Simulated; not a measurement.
# CrB4Si, ωPBEh: a self-consistent calculation at fixed positions

Program: an electronic-structure code (development build), plane waves with its own PAW datasets. The cell is a crystal's, with a point defect. It was generated, and needn't be a real material.

## Input

Lengths are in Å, energies in eV and positions fractional. Keys for the starting density, mixing and convergence are left out.

```yaml
crystal:
  lattice:
    - [0.02019, 0.006256, 3.214088]
    - [2.680057, -3.069709, 1.61776]
    - [2.595727, 3.014191, -1.584378]
  atoms:
    - { symbol: Cr, position: [0.995872, 0.993861, 0.994948], spin: 3.0 }
    - { symbol: B, position: [0.352549, 0.844721, 0.539404], spin: 0.0 }
    - { symbol: B, position: [0.655728, 0.145178, 0.467604], spin: 0.0 }
    - { symbol: B, position: [0.650528, 0.534515, 0.84796], spin: 0.0 }
    - { symbol: B, position: [0.339736, 0.473476, 0.152293], spin: 0.0 }
    - { symbol: Si, position: [0.950577, 0.464772, 0.478308], spin: 0.0 }
kpoints:
  mp_grid: { grid: [6, 5, 5], shift: [0, 0, 0] }
magnetization:
  spin_polarized: true
scf:
  occupations: { method: fermi_dirac }
hamiltonian:
  pseudopotentials: { kind: paw }
  xc: wpbeh
basis:
  ecutwfc: 420
```

## Result

- Free energy: -4633.7455 eV per cell, -772.2909 eV per atom (its zero depends on the PAW datasets)
- Energy extrapolated to zero smearing: -4633.7241 eV per cell
- Valence electrons: 30
- k-points at the start of the run: 76
- Spin: collinear
- Total spin moment of the cell: about 3.9 μB

Electrons near each atom are the smooth valence density's integral over a sphere (radii in Å: Cr 1.40, B 1.15, Si 1.40). The spheres may overlap, only waves up to 11 Å⁻¹ are summed, and the values aren't ionic charges. The spin moments are the program's own, from other spheres that don't overlap.

| Atom | Electrons | Spin moment, μB |
|---|---|---|
| Cr 1 | 13.68 | 3.07 |
| B 2 | 3.05 | 0.01 |
| B 3 | 3.14 | 0.03 |
| B 4 | 3.07 | 0.02 |
| B 5 | 3.14 | 0.03 |
| Si 6 | 4.51 | 0.04 |

Long-wave Fourier components of the smooth valence density, as its integral over the cell times exp(-iG·r), in electrons:

| h k l | d, Å | Re | Im |
|---|---|---|---|
| 0 1 0 | 4.029 | 7.56 | 0.16 |
| 0 0 1 | 3.946 | 7.51 | 0.16 |
| 0 1 -1 | 3.045 | 8.41 | 0.13 |
| 1 0 0 | 2.847 | 7.04 | 0.58 |
| 1 1 -1 | 2.837 | 7.24 | 0.66 |
| 1 1 0 | 2.760 | 10.0 | 0.13 |
| 1 0 -1 | 2.729 | 9.89 | -0.24 |
| 0 1 1 | 2.637 | 6.09 | 0.93 |
| 1 2 -1 | 2.053 | 6.48 | 0.31 |
| 1 -1 0 | 2.047 | 6.49 | 0.00 |
| 1 0 1 | 2.037 | 6.53 | 0.23 |
| 1 1 -2 | 2.018 | 6.42 | 0.02 |
| 0 2 0 | 2.014 | 7.32 | 0.48 |
| 0 0 2 | 1.973 | 7.02 | 0.40 |

This state isn't known to be the ground state.
